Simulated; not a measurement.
# Au4Dy2, a composed functional: a self-consistent calculation at fixed positions

Program: an electronic-structure code (development build), plane waves with its own PAW datasets. The cell is a known structure type with other elements put in, then strained and with its atoms displaced. It was generated, and needn't be a real material.

## Input

Lengths are in Å, energies in eV and positions fractional. Keys for the starting density, mixing and convergence are left out.

```yaml
crystal:
  lattice:
    - [-0.043915, 4.038752, 3.959981]
    - [4.030062, -0.003214, 3.91928]
    - [4.115389, 4.083378, -0.088541]
  atoms:
    - { symbol: Au, position: [0.544208, 0.702887, 0.614027] }
    - { symbol: Au, position: [0.140234, 0.613411, 0.627169] }
    - { symbol: Au, position: [0.593207, 0.661803, 0.100533] }
    - { symbol: Au, position: [0.609491, 0.089645, 0.600454] }
    - { symbol: Dy, position: [0.980207, 0.014538, 0.040733] }
    - { symbol: Dy, position: [0.230362, 0.224079, 0.261601] }
kpoints:
  mp_grid: { grid: [4, 4, 4], shift: [0.0, 0.0, 0.5] }
magnetization:
  spin_polarized: false
scf:
  occupations: { method: fermi_dirac }
  lower_state_search: "off"
hamiltonian:
  pseudopotentials: { kind: paw }
  xc:
    exchange: { pbe: { weight: 1.0, kappa: 0.734, mu: 0.2763 } }
    correlation: pbesol
basis:
  ecutwfc: 420
```

## Result

- Free energy: -74362.1215 eV per cell, -12393.6869 eV per atom (its zero depends on the PAW datasets)
- Energy extrapolated to zero smearing: -74361.3255 eV per cell
- Valence electrons: 116
- k-points at the start of the run: 32
- Spin: not polarised

Electrons near each atom are the smooth valence density's integral over a sphere (radii in Å: Au 1.40, Dy 1.40). The spheres may overlap, only waves up to 11 Å⁻¹ are summed, and the values aren't ionic charges.

| Atom | Electrons |
|---|---|
| Au 1 | 18.15 |
| Au 2 | 17.94 |
| Au 3 | 17.89 |
| Au 4 | 18.10 |
| Dy 5 | 17.91 |
| Dy 6 | 17.92 |

Long-wave Fourier components of the smooth valence density, as its integral over the cell times exp(-iG·r), in electrons:

| h k l | d, Å | Re | Im |
|---|---|---|---|
| 0 0 1 | 4.756 | -8.12 | 1.09 |
| 1 0 0 | 4.687 | -11.9 | -3.31 |
| 0 1 0 | 4.625 | 7.33 | 12.4 |
| 1 1 1 | 4.619 | -3.39 | -13.4 |
| 0 1 1 | 4.093 | -10.2 | -6.34 |
| 1 0 1 | 4.062 | 7.99 | -0.91 |
| 1 1 0 | 3.982 | -3.76 | -4.47 |
| 1 0 -1 | 2.901 | 22.6 | 11.5 |
| 1 1 2 | 2.898 | 21.5 | -2.76 |
| 1 -1 0 | 2.869 | 18.3 | 19.5 |
| 0 1 -1 | 2.860 | 23.1 | 3.44 |
| 2 1 1 | 2.827 | 23.2 | 7.49 |
| 1 2 1 | 2.810 | 26.1 | -2.82 |
| 0 1 2 | 2.492 | 28.0 | 14.0 |

This state isn't known to be the ground state.
